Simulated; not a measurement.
# Eu2Cl2O4H4, PBE: a self-consistent calculation at fixed positions

Program: an electronic-structure code (development build), plane waves with its own PAW datasets. The cell comes from a database entry, at a slightly scaled volume.

## Input

Lengths are in Å, energies in eV and positions fractional. Keys for the starting density, mixing and convergence are left out.

```yaml
crystal:
  lattice:
    - [6.167346, 0.0, 0.0]
    - [0.0, 3.786282, 0.0]
    - [-2.531334, 0.0, 6.246424]
  atoms:
    - { symbol: Eu, position: [0.30639, 0.25, 0.12951] }
    - { symbol: Eu, position: [0.69361, 0.75, 0.87049] }
    - { symbol: Cl, position: [0.246, 0.75, 0.4378] }
    - { symbol: Cl, position: [0.754, 0.25, 0.5622] }
    - { symbol: O, position: [0.097, 0.75, 0.9173] }
    - { symbol: O, position: [0.903, 0.25, 0.0827] }
    - { symbol: O, position: [0.568, 0.75, 0.1625] }
    - { symbol: O, position: [0.432, 0.25, 0.8375] }
    - { symbol: H, position: [0.067042, 0.75, 0.765217] }
    - { symbol: H, position: [0.932958, 0.25, 0.234783] }
    - { symbol: H, position: [0.684051, 0.75, 0.307563] }
    - { symbol: H, position: [0.315949, 0.25, 0.692437] }
kpoints:
  mp_grid: { grid: [3, 5, 3], shift: [0.5, 0.0, 0.5] }
magnetization:
  spin_polarized: false
scf:
  occupations: { method: fermi_dirac }
  lower_state_search: "off"
hamiltonian:
  pseudopotentials: { kind: paw }
  xc: pbe
basis:
  ecutwfc: 420
```

## Result

- Free energy: -22025.1492 eV per cell, -1835.4291 eV per atom (its zero depends on the PAW datasets)
- Energy extrapolated to zero smearing: -22024.3954 eV per cell
- Valence electrons: 76
- k-points at the start of the run: 15
- Spin: not polarised

Electrons near each atom are the smooth valence density's integral over a sphere (radii in Å: Eu 1.40, Cl 1.28, O 0.95, H 0.66). The spheres may overlap, only waves up to 11 Å⁻¹ are summed, and the values aren't ionic charges.

| Atom | Electrons |
|---|---|
| Eu 1 | 14.67 |
| Eu 2 | 14.67 |
| Cl 3 | 6.24 |
| Cl 4 | 6.24 |
| O 5 | 5.86 |
| O 6 | 5.86 |
| O 7 | 5.86 |
| O 8 | 5.86 |
| H 9 | 1.04 |
| H 10 | 1.04 |
| H 11 | 1.04 |
| H 12 | 1.04 |

Long-wave Fourier components of the smooth valence density, as its integral over the cell times exp(-iG·r), in electrons:

| h k l | d, Å | Re | Im |
|---|---|---|---|
| 0 0 1 | 6.246 | 24.0 | 0.00 |
| 1 0 0 | 5.716 | -9.60 | 0.00 |
| 1 0 -1 | 5.330 | 10.1 | 0.00 |
| 1 0 1 | 3.597 | -13.3 | 0.00 |
| 1 0 -2 | 3.314 | 13.9 | 0.00 |
| 0 1 1 | 3.238 | -8.51 | 0.00 |
| 0 1 -1 | 3.238 | 8.51 | 0.00 |
| 1 1 0 | 3.157 | -10.2 | 0.00 |
| 1 -1 0 | 3.157 | 10.2 | 0.00 |
| 0 0 2 | 3.123 | 2.86 | 0.00 |
| 1 1 -1 | 3.087 | -9.21 | 0.00 |
| 1 -1 -1 | 3.087 | 9.21 | 0.00 |
| 2 0 -1 | 3.072 | -4.75 | 0.00 |
| 2 0 0 | 2.858 | -11.6 | 0.00 |

This state isn't known to be the ground state.
